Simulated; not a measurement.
# K2Al2F8, PBE: a self-consistent calculation at fixed positions

Program: an electronic-structure code (development build), plane waves with its own PAW datasets. The cell is disordered. It was generated, and needn't be a real material.

## Input

Lengths are in Å, energies in eV and positions fractional. Keys for the starting density, mixing and convergence are left out.

```yaml
crystal:
  lattice:
    - [5.340847, -0.227935, 0.61663]
    - [-0.321452, 5.993057, 0.130595]
    - [-0.600532, -0.38154, 4.950534]
  atoms:
    - { symbol: K, position: [0.438775, 0.678829, 0.971689] }
    - { symbol: K, position: [0.629871, 0.277396, 0.475137] }
    - { symbol: Al, position: [0.084087, 0.27017, 0.111813] }
    - { symbol: Al, position: [0.939194, 0.786156, 0.682882] }
    - { symbol: F, position: [0.407896, 0.114425, 0.023597] }
    - { symbol: F, position: [0.094236, 0.4317, 0.618247] }
    - { symbol: F, position: [0.623917, 0.832865, 0.445629] }
    - { symbol: F, position: [0.844039, 0.694843, 0.280147] }
    - { symbol: F, position: [0.928231, 0.560979, 0.994367] }
    - { symbol: F, position: [0.26033, 0.641921, 0.464593] }
    - { symbol: F, position: [0.28307, 0.97975, 0.651232] }
    - { symbol: F, position: [0.0603, 0.890821, 0.166368] }
kpoints:
  mp_grid: { grid: [4, 3, 4], shift: [0.5, 0.0, 0.5] }
magnetization:
  spin_polarized: false
scf:
  occupations: { method: fermi_dirac }
  lower_state_search: "off"
hamiltonian:
  pseudopotentials: { kind: paw }
  xc: pbe
basis:
  ecutwfc: 420
```

## Result

- Free energy: -10608.6555 eV per cell, -884.0546 eV per atom (its zero depends on the PAW datasets)
- Energy extrapolated to zero smearing: -10608.5573 eV per cell
- Valence electrons: 80
- k-points at the start of the run: 24
- Spin: not polarised

Electrons near each atom are the smooth valence density's integral over a sphere (radii in Å: K 1.40, Al 1.40, F 0.96). The spheres may overlap, only waves up to 11 Å⁻¹ are summed, and the values aren't ionic charges.

| Atom | Electrons |
|---|---|
| K 1 | 7.91 |
| K 2 | 7.87 |
| Al 3 | 1.69 |
| Al 4 | 1.83 |
| F 5 | 6.66 |
| F 6 | 6.67 |
| F 7 | 6.65 |
| F 8 | 6.75 |
| F 9 | 6.73 |
| F 10 | 6.67 |
| F 11 | 6.66 |
| F 12 | 6.67 |

Long-wave Fourier components of the smooth valence density, as the integral over the cell of the density times exp(-iG·r), in electrons:

| h k l | d, Å | Re | Im |
|---|---|---|---|
| 0 1 0 | 5.970 | -2.68 | 16.7 |
| 1 0 0 | 5.358 | 0.20 | -7.66 |
| 0 0 1 | 4.995 | -5.55 | -6.12 |
| 1 -1 0 | 4.186 | -10.0 | -10.0 |
| 0 1 -1 | 3.926 | -7.47 | 3.33 |
| 1 1 0 | 3.815 | -10.4 | -0.36 |
| 0 1 1 | 3.743 | 10.3 | -0.77 |
| 1 0 -1 | 3.667 | -7.26 | 1.58 |
| 1 0 1 | 3.641 | 12.8 | -5.12 |
| 1 -1 1 | 3.255 | -1.57 | -18.5 |
| 1 -1 -1 | 3.164 | 11.4 | -2.61 |
| 1 1 -1 | 3.086 | -10.5 | -2.82 |
| 0 2 0 | 2.985 | -1.95 | -4.46 |
| 1 1 1 | 2.980 | 4.46 | -6.51 |

This state isn't known to be the ground state.
